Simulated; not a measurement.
# Ge2La2S2, a composed functional: a self-consistent calculation at fixed positions

Program: an electronic-structure code (development build), plane waves with its own PAW datasets. The cell is a known structure type with other elements put in, at an estimated volume. It was generated, and needn't be a real material.

## Input

Lengths are in Å, energies in eV and positions fractional. Keys for the starting density, mixing and convergence are left out.

```yaml
crystal:
  lattice:
    - [0.0, 3.968895, 0.0]
    - [3.968895, 0.0, 0.0]
    - [1.984447, 1.984447, -8.630189]
  atoms:
    - { symbol: Ge, position: [0.5, 0.0, 0.0] }
    - { symbol: Ge, position: [0.0, 0.5, 0.0] }
    - { symbol: La, position: [0.1394, 0.1394, 0.7212] }
    - { symbol: La, position: [0.8606, 0.8606, 0.2788] }
    - { symbol: S, position: [0.3113, 0.3113, 0.3774] }
    - { symbol: S, position: [0.6887, 0.6887, 0.6226] }
kpoints:
  mp_grid: { grid: [3, 3, 1], shift: [0, 0, 0] }
magnetization:
  spin_polarized: false
scf:
  occupations: { method: fermi_dirac, width: 0.0652 }
hamiltonian:
  pseudopotentials: { kind: paw }
  xc:
    exchange: pbe
    correlation: pbe
    exx: { coeff: 0.427, omega: 0.125 }
basis:
  ecutwfc: 420
```

## Result

The hybrid ran on the mesh above. Its free energy and density were then corrected to a 5×5×2 mesh, by adding the change that a PBE run showed between the two meshes.

- Free energy: -22923.1018 eV per cell, -3820.5170 eV per atom (its zero depends on the PAW datasets)
- Valence electrons: 62
- k-points at the start of the run: 4
- Spin: not polarised

Electrons near each atom are the smooth valence density's integral over a sphere (radii in Å: Ge 1.40, La 1.40, S 1.32). The spheres may overlap, only waves up to 11 Å⁻¹ are summed, and the values aren't ionic charges.

| Atom | Electrons |
|---|---|
| Ge 1 | 12.81 |
| Ge 2 | 12.81 |
| La 3 | 8.18 |
| La 4 | 8.18 |
| S 5 | 5.41 |
| S 6 | 5.41 |

Long-wave Fourier components of the smooth valence density, as its integral over the cell times exp(-iG·r), in electrons:

| h k l | d, Å | Re | Im |
|---|---|---|---|
| 0 0 1 | 8.630 | 15.2 | 0.00 |
| 0 0 2 | 4.315 | 11.1 | 0.00 |
| 0 1 0 | 3.868 | 4.43 | 0.00 |
| 0 1 1 | 3.868 | 4.43 | 0.00 |
| 1 0 0 | 3.868 | 4.43 | 0.00 |
| 1 0 1 | 3.868 | 4.43 | 0.00 |
| 0 1 2 | 3.267 | -2.19 | 0.00 |
| 0 1 -1 | 3.267 | -2.19 | 0.00 |
| 1 0 2 | 3.267 | -2.19 | 0.00 |
| 1 0 -1 | 3.267 | -2.19 | 0.00 |
| 0 0 3 | 2.877 | 25.7 | 0.00 |
| 1 -1 0 | 2.806 | -6.78 | 0.00 |
| 1 1 1 | 2.806 | -6.79 | 0.00 |
| 1 -1 1 | 2.669 | -22.1 | 0.00 |

This state isn't known to be the ground state.
